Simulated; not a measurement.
# Cu2FeGeHg4, PBE with spin-orbit coupling: a self-consistent calculation at fixed positions

Program: an electronic-structure code (development build), plane waves with its own PAW datasets. The cell is a known structure type with other elements put in, then strained and with its atoms displaced. It was generated, and needn't be a real material.

## Input

Lengths are in Å, energies in eV and positions fractional. Keys for the starting density, mixing and convergence are left out.

```yaml
crystal:
  lattice:
    - [-0.00253, 5.431582, -0.00041]
    - [5.429334, -0.00253, -0.000165]
    - [2.713564, 2.71493, -5.355855]
  atoms:
    - { symbol: Cu, position: [0.779242, 0.248458, 0.482732] }
    - { symbol: Cu, position: [0.250824, 0.74699, 0.513075] }
    - { symbol: Fe, position: [0.023584, 0.990288, 0.99178] }
    - { symbol: Ge, position: [0.491449, 0.49371, 0.007076] }
    - { symbol: Hg, position: [0.123503, 0.145809, 0.282824] }
    - { symbol: Hg, position: [0.886676, 0.429126, 0.736754] }
    - { symbol: Hg, position: [0.594034, 0.62656, 0.241083] }
    - { symbol: Hg, position: [0.403649, 0.925741, 0.708308] }
kpoints:
  mp_grid: { grid: [4, 4, 4], shift: [0.0, 0.0, 0.0] }
magnetization:
  noncollinear: true
  spin_orbit: true
scf:
  occupations: { method: fermi_dirac }
hamiltonian:
  pseudopotentials: { kind: paw_fr }
  xc: pbe
basis:
  ecutwfc: 420
```

## Result

- Free energy: -77430.3847 eV per cell, -9678.7981 eV per atom (its zero depends on the PAW datasets)
- Energy extrapolated to zero smearing: -77430.2375 eV per cell
- Valence electrons: 148
- k-points at the start of the run: 36
- Spin: spinor wavefunctions, with every site's spin moment under 0.01 μB

Electrons near each atom are the smooth valence density's integral over a sphere (radii in Å: Cu 1.40, Fe 1.40, Ge 1.40, Hg 1.40). The spheres may overlap, only waves up to 11 Å⁻¹ are summed, and the values aren't ionic charges.

| Atom | Electrons |
|---|---|
| Cu 1 | 19.65 |
| Cu 2 | 19.47 |
| Fe 3 | 15.64 |
| Ge 4 | 13.77 |
| Hg 5 | 19.25 |
| Hg 6 | 19.04 |
| Hg 7 | 19.00 |
| Hg 8 | 19.08 |

Long-wave Fourier components of the smooth valence density, as its integral over the cell times exp(-iG·r), in electrons:

| h k l | d, Å | Re | Im |
|---|---|---|---|
| 0 0 1 | 5.356 | -16.4 | -0.49 |
| 1 0 1 | 4.845 | -2.28 | 4.43 |
| 1 0 0 | 4.844 | 1.96 | -3.94 |
| 0 1 1 | 4.843 | -7.48 | 4.63 |
| 0 1 0 | 4.843 | 0.25 | -0.61 |
| 1 -1 0 | 3.842 | -7.98 | 0.07 |
| 1 1 1 | 3.838 | -8.16 | -4.83 |
| 1 -1 1 | 3.122 | 62.8 | -54.1 |
| 1 -1 -1 | 3.122 | 43.0 | 44.1 |
| 1 1 2 | 3.120 | 56.5 | 47.3 |
| 1 1 0 | 3.119 | 40.3 | -50.8 |
| 1 0 2 | 2.984 | 2.61 | 7.52 |
| 1 0 -1 | 2.983 | -1.37 | -0.46 |
| 0 1 2 | 2.983 | 17.1 | 3.56 |

A later search on this cell and these settings reached a state 106 meV per atom lower, so the state above isn't the ground state.
